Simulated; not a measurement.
# LaGdBr4, a composed functional: a self-consistent calculation at fixed positions

Program: an electronic-structure code (development build), plane waves with its own PAW datasets. The cell is a crystal's, with a point defect. It was generated, and needn't be a real material.

## Input

Lengths are in Å, energies in eV and positions fractional. Keys for the starting density, mixing and convergence are left out.

```yaml
crystal:
  lattice:
    - [2.118779, 3.635154, 0.020419]
    - [-2.056362, 3.599117, 0.00859]
    - [0.040116, 0.056797, 13.983118]
  atoms:
    - { symbol: La, position: [0.965102, 0.056596, 0.281324] }
    - { symbol: Gd, position: [0.97694, 0.896743, 0.760959] }
    - { symbol: Br, position: [0.285941, 0.378268, 0.399652] }
    - { symbol: Br, position: [0.530618, 0.766431, 0.868077] }
    - { symbol: Br, position: [0.331106, 0.411885, 0.080592] }
    - { symbol: Br, position: [0.770697, 0.543104, 0.62378] }
kpoints:
  mp_grid: { grid: [5, 5, 2], shift: [0.5, 0.5, 0.0] }
magnetization:
  spin_polarized: false
scf:
  occupations: { method: fermi_dirac, width: 0.1306 }
  lower_state_search: "off"
hamiltonian:
  pseudopotentials: { kind: paw }
  xc:
    exchange: { pbe: { weight: 1.0, kappa: 1.187, mu: 0.1723 } }
    correlation: pbesol
basis:
  ecutwfc: 420
```

## Result

- Free energy: -26578.8809 eV per cell, -4429.8135 eV per atom (its zero depends on the PAW datasets)
- Energy extrapolated to zero smearing: -26578.1877 eV per cell
- Valence electrons: 57
- k-points at the start of the run: 26
- Spin: not polarised

Electrons near each atom are the smooth valence density's integral over a sphere (radii in Å: La 1.40, Gd 1.40, Br 1.40). The spheres may overlap, only waves up to 11 Å⁻¹ are summed, and the values aren't ionic charges.

| Atom | Electrons |
|---|---|
| La 1 | 8.17 |
| Gd 2 | 15.96 |
| Br 3 | 6.17 |
| Br 4 | 6.22 |
| Br 5 | 5.97 |
| Br 6 | 6.11 |

Long-wave Fourier components of the smooth valence density, as its integral over the cell times exp(-iG·r), in electrons:

| h k l | d, Å | Re | Im |
|---|---|---|---|
| 0 0 1 | 13.983 | -0.55 | 9.62 |
| 0 0 2 | 6.991 | -19.1 | 5.90 |
| 0 0 3 | 4.661 | 2.37 | -11.1 |
| 1 0 0 | 3.643 | 11.1 | 0.41 |
| 1 1 0 | 3.617 | 8.83 | 7.75 |
| 0 1 0 | 3.589 | 5.24 | 5.81 |
| 1 0 1 | 3.533 | -11.4 | 3.83 |
| 1 0 -1 | 3.518 | 3.61 | -8.19 |
| 1 1 1 | 3.508 | 0.83 | 4.26 |
| 0 0 4 | 3.496 | 3.06 | -9.07 |
| 1 1 -1 | 3.495 | 1.75 | -1.39 |
| 0 1 -1 | 3.477 | 16.5 | -2.83 |
| 0 1 1 | 3.476 | -12.7 | 8.71 |
| 1 0 2 | 3.243 | -13.1 | -4.82 |

This state isn't known to be the ground state.
